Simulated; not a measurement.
# Au3ErSi, a composed functional: a self-consistent calculation at fixed positions

Program: an electronic-structure code (development build), plane waves with its own PAW datasets. The cell is a known structure type with other elements put in, at an estimated volume. It was generated, and needn't be a real material.

## Input

Lengths are in Å, energies in eV and positions fractional. Keys for the starting density, mixing and convergence are left out.

```yaml
crystal:
  lattice:
    - [4.452007, 0.0, 0.0]
    - [0.0, 4.452007, 0.0]
    - [0.0, 0.0, 4.452007]
  atoms:
    - { symbol: Au, position: [0.0, 0.5, 0.5] }
    - { symbol: Au, position: [0.5, 0.0, 0.5] }
    - { symbol: Au, position: [0.5, 0.5, 0.0] }
    - { symbol: Er, position: [0.0, 0.0, 0.0] }
    - { symbol: Si, position: [0.5, 0.5, 0.5] }
kpoints:
  mp_grid: { grid: [4, 4, 4], shift: [0.0, 0.0, 0.0] }
magnetization:
  spin_polarized: false
scf:
  occupations: { method: gaussian, width: 0.1373 }
  lower_state_search: standard
hamiltonian:
  pseudopotentials: { kind: paw }
  xc: { exchange: r2scan, correlation: pbe }
basis:
  ecutwfc: 500
```

## Result

- Free energy: -52218.1387 eV per cell, -10443.6277 eV per atom (its zero depends on the PAW datasets)
- Energy extrapolated to zero smearing: -52218.0455 eV per cell
- Valence electrons: 83
- k-points at the start of the run: 36 (the crystal's symmetry wasn't imposed)
- Spin: not polarised

Electrons near each atom are the smooth valence density's integral over a sphere (radii in Å: Au 1.40, Er 1.40, Si 1.40). The spheres may overlap, only waves up to 11 Å⁻¹ are summed, and the values aren't ionic charges.

| Atom | Electrons |
|---|---|
| Au 1 | 18.29 |
| Au 2 | 18.29 |
| Au 3 | 18.29 |
| Er 4 | 19.97 |
| Si 5 | 5.33 |

Long-wave Fourier components of the smooth valence density, as its integral over the cell times exp(-iG·r), in electrons:

| h k l | d, Å | Re | Im |
|---|---|---|---|
| 0 0 1 | 4.452 | 0.32 | 0.00 |
| 0 1 0 | 4.452 | 0.32 | 0.00 |
| 1 0 0 | 4.452 | 0.32 | 0.00 |
| 0 1 1 | 3.148 | 3.99 | 0.00 |
| 0 1 -1 | 3.148 | 3.99 | 0.00 |
| 1 0 1 | 3.148 | 3.99 | 0.00 |
| 1 0 -1 | 3.148 | 3.99 | 0.00 |
| 1 1 0 | 3.148 | 3.99 | 0.00 |
| 1 -1 0 | 3.148 | 3.99 | 0.00 |
| 1 1 1 | 2.570 | 42.5 | 0.00 |
| 1 1 -1 | 2.570 | 42.5 | 0.00 |
| 1 -1 1 | 2.570 | 42.5 | 0.00 |
| 1 -1 -1 | 2.570 | 42.5 | 0.00 |
| 0 0 2 | 2.226 | 36.8 | 0.00 |

This state isn't known to be the ground state.
